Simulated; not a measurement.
# CoCsCl3, LDA with spin-orbit coupling: a self-consistent calculation at fixed positions

Program: an electronic-structure code (development build), plane waves with its own PAW datasets. The cell is a known structure type with other elements put in, at an estimated volume. It was generated, and needn't be a real material.

## Input

Lengths are in Å, energies in eV and positions fractional. Keys for the starting density, mixing and convergence are left out.

```yaml
crystal:
  lattice:
    - [5.40068708, 0.0, 0.0]
    - [0.0, 5.40068708, 0.0]
    - [0.0, 0.0, 5.40068708]
  atoms:
    - { symbol: Co, position: [0.5, 0.5, 0.5], spin: 3, spin_axis: [-0.23413, 0.92659, 0.29431] }
    - { symbol: Cs, position: [0.0, 0.0, 0.0] }
    - { symbol: Cl, position: [0.5, 0.5, 0.0] }
    - { symbol: Cl, position: [0.0, 0.5, 0.5] }
    - { symbol: Cl, position: [0.5, 0.0, 0.5] }
kpoints:
  mp_grid: { grid: [4, 4, 4], shift: [0.5, 0.5, 0.5] }
magnetization:
  noncollinear: true
  spin_orbit: true
scf:
  occupations: { method: methfessel_paxton, width: 0.0384 }
hamiltonian:
  pseudopotentials: { kind: paw_fr }
  xc: lda
basis:
  ecutwfc: 420
```

## Result

- Free energy: -13707.8718 eV per cell, -2741.5744 eV per atom (its zero depends on the PAW datasets)
- Energy extrapolated to zero smearing: -13707.8718 eV per cell
- Valence electrons: 47
- k-points at the start of the run: 32
- Spin: spinor wavefunctions
- Total spin moment of the cell: about (0.2, 2.2, 2.1) μB

Electrons near each atom are the smooth valence density's integral over a sphere (radii in Å: Co 1.39, Cs 1.40, Cl 1.28). The spheres may overlap, only waves up to 11 Å⁻¹ are summed, and the values aren't ionic charges. The spin moments are the program's own, under a smooth weight round each atom that overlaps its neighbours', so an atom can show some of a neighbour's spin and they needn't add up to the total.

| Atom | Electrons | Spin moment (x, y, z), μB |
|---|---|---|
| Co 1 | 15.66 | 0.13, 1.76, 1.68 |
| Cs 2 | 6.62 | 0.00, 0.00, 0.00 |
| Cl 3 | 6.09 | 0.01, 0.07, 0.07 |
| Cl 4 | 6.09 | 0.01, 0.07, 0.07 |
| Cl 5 | 6.09 | 0.01, 0.08, 0.07 |

Long-wave Fourier components of the smooth valence density, as the integral over the cell of the density times exp(-iG·r), in electrons:

| h k l | d, Å | Re | Im |
|---|---|---|---|
| 0 0 1 | 5.401 | -14.6 | 0.00 |
| 0 1 0 | 5.401 | -14.6 | 0.00 |
| 1 0 0 | 5.401 | -14.6 | 0.00 |
| 0 1 1 | 3.819 | 13.4 | 0.00 |
| 0 1 -1 | 3.819 | 13.4 | 0.00 |
| 1 0 1 | 3.819 | 13.4 | 0.00 |
| 1 0 -1 | 3.819 | 13.4 | 0.00 |
| 1 1 0 | 3.819 | 13.4 | 0.00 |
| 1 -1 0 | 3.819 | 13.4 | 0.00 |
| 1 1 1 | 3.118 | 1.63 | 0.00 |
| 1 1 -1 | 3.118 | 1.63 | 0.00 |
| 1 -1 1 | 3.118 | 1.64 | 0.00 |
| 1 -1 -1 | 3.118 | 1.63 | 0.00 |
| 0 0 2 | 2.700 | 22.9 | 0.00 |

This state isn't known to be the ground state.
